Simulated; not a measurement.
# Tl2C2, PBE: a self-consistent calculation at fixed positions

Program: an electronic-structure code (development build), plane waves with its own PAW datasets. The cell is strained, with displaced atoms. It was generated, and needn't be a real material.

## Input

Lengths are in Å, energies in eV and positions fractional. Keys for the starting density, mixing and convergence are left out.

```yaml
crystal:
  lattice:
    - [4.10477, -0.064531, -4.023399]
    - [-0.059935, 3.930768, 0.004596]
    - [4.013828, -0.05534, 3.932458]
  atoms:
    - { symbol: Tl, position: [0.016805, 0.046381, 0.006504] }
    - { symbol: Tl, position: [0.483012, 0.921344, 0.549202] }
    - { symbol: C, position: [0.033356, 0.479624, 0.468384] }
    - { symbol: C, position: [0.528053, 0.488407, 0.01341] }
kpoints:
  mp_grid: { grid: [3, 5, 3], shift: [0.0, 0.0, 0.0] }
magnetization:
  spin_polarized: false
scf:
  occupations: { method: gaussian, width: 0.1783 }
  lower_state_search: "off"
hamiltonian:
  pseudopotentials: { kind: paw }
  xc: pbe
basis:
  ecutwfc: 420
```

## Result

- Free energy: -23377.2170 eV per cell, -5844.3042 eV per atom (its zero depends on the PAW datasets)
- Energy extrapolated to zero smearing: -23377.1786 eV per cell
- Valence electrons: 34
- k-points at the start of the run: 23
- Spin: not polarised

Electrons near each atom are the smooth valence density's integral over a sphere (radii in Å: Tl 1.40, C 1.06). The spheres may overlap, only waves up to 11 Å⁻¹ are summed, and the values aren't ionic charges.

| Atom | Electrons |
|---|---|
| Tl 1 | 11.07 |
| Tl 2 | 11.07 |
| C 3 | 2.94 |
| C 4 | 2.93 |

Long-wave Fourier components of the smooth valence density, as its integral over the cell times exp(-iG·r), in electrons:

| h k l | d, Å | Re | Im |
|---|---|---|---|
| 1 0 0 | 5.745 | -0.02 | -2.35 |
| 0 0 1 | 5.617 | 0.54 | 1.80 |
| 1 0 1 | 4.057 | 11.8 | -2.30 |
| 1 0 -1 | 3.977 | 11.3 | 4.36 |
| 0 1 0 | 3.929 | 10.4 | 1.06 |
| 1 -1 0 | 3.278 | 0.48 | 4.43 |
| 0 1 -1 | 3.250 | 2.08 | -7.76 |
| 1 1 0 | 3.210 | 0.72 | -7.05 |
| 0 1 1 | 3.191 | -0.40 | -2.95 |
| 2 0 0 | 2.873 | 16.6 | -1.50 |
| 1 -1 1 | 2.866 | 15.4 | -4.19 |
| 0 0 2 | 2.809 | 15.3 | -3.80 |
| 1 -1 -1 | 2.798 | 16.2 | -0.39 |
| 1 1 -1 | 2.793 | 13.7 | 2.23 |

This state isn't known to be the ground state.
